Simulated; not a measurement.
# Ge2Pd2Ce2, a composed functional: a self-consistent calculation at fixed positions

Program: an electronic-structure code (development build), plane waves with its own PAW datasets. The cell is a known structure type with other elements put in, at an estimated volume. It was generated, and needn't be a real material.

## Input

Lengths are in Å, energies in eV and positions fractional. Keys for the starting density, mixing and convergence are left out.

```yaml
crystal:
  lattice:
    - [2.194656, 3.801252, 0.0]
    - [-2.194656, 3.801252, 0.0]
    - [0.0, 0.0, 7.809693]
  atoms:
    - { symbol: Ge, position: [0.3333, 0.3334, 0.2289] }
    - { symbol: Ge, position: [0.6666, 0.6667, 0.7289] }
    - { symbol: Pd, position: [0.3333, 0.3334, 0.77] }
    - { symbol: Pd, position: [0.6666, 0.6667, 0.27] }
    - { symbol: Ce, position: [0.0, 0.0, 0.0042] }
    - { symbol: Ce, position: [0.0, 0.0, 0.5042] }
kpoints:
  mp_grid: { grid: [3, 3, 1], shift: [0, 0, 0] }
magnetization:
  spin_polarized: false
scf:
  occupations: { method: fermi_dirac }
hamiltonian:
  pseudopotentials: { kind: paw }
  xc:
    exchange: pbe
    correlation: pbe
    exx: { coeff: 0.411, omega: 0.311 }
basis:
  ecutwfc: 420
```

## Result

The hybrid ran on the mesh above. Its free energy and density were then corrected to a 5×5×3 mesh, by adding the change that a PBE run showed between the two meshes.

- Free energy: -35714.0069 eV per cell, -5952.3345 eV per atom (its zero depends on the PAW datasets)
- Valence electrons: 88
- k-points at the start of the run: 4
- Spin: not polarised

Electrons near each atom are the smooth valence density's integral over a sphere (radii in Å: Ge 1.40, Pd 1.40, Ce 1.40). The spheres may overlap, only waves up to 11 Å⁻¹ are summed, and the values aren't ionic charges.

| Atom | Electrons |
|---|---|
| Ge 1 | 13.11 |
| Ge 2 | 13.11 |
| Pd 3 | 17.52 |
| Pd 4 | 17.52 |
| Ce 5 | 9.11 |
| Ce 6 | 9.11 |

Long-wave Fourier components of the smooth valence density, as the integral over the cell of the density times exp(-iG·r), in electrons:

| h k l | d, Å | Re | Im |
|---|---|---|---|
| 0 0 2 | 3.905 | -35.4 | 0.34 |
| 1 0 0 | 3.801 | -12.3 | -0.01 |
| 0 1 0 | 3.801 | -12.3 | 0.01 |
| 1 1 0 | 3.801 | -12.3 | 0.00 |
| 0 1 1 | 3.418 | 4.23 | -5.22 |
| 0 1 -1 | 3.418 | -4.23 | -5.21 |
| 1 0 1 | 3.418 | 4.23 | -5.21 |
| 1 0 -1 | 3.418 | -4.23 | -5.22 |
| 1 1 1 | 3.418 | -4.22 | 5.22 |
| 1 1 -1 | 3.418 | 4.22 | 5.22 |
| 1 0 2 | 2.724 | 26.4 | -0.63 |
| 1 0 -2 | 2.724 | 26.4 | 0.64 |
| 0 1 2 | 2.724 | 26.4 | -0.64 |
| 0 1 -2 | 2.724 | 26.4 | 0.63 |

This state isn't known to be the ground state. Spin polarisation was switched off, and a magnetic state may lie much lower.
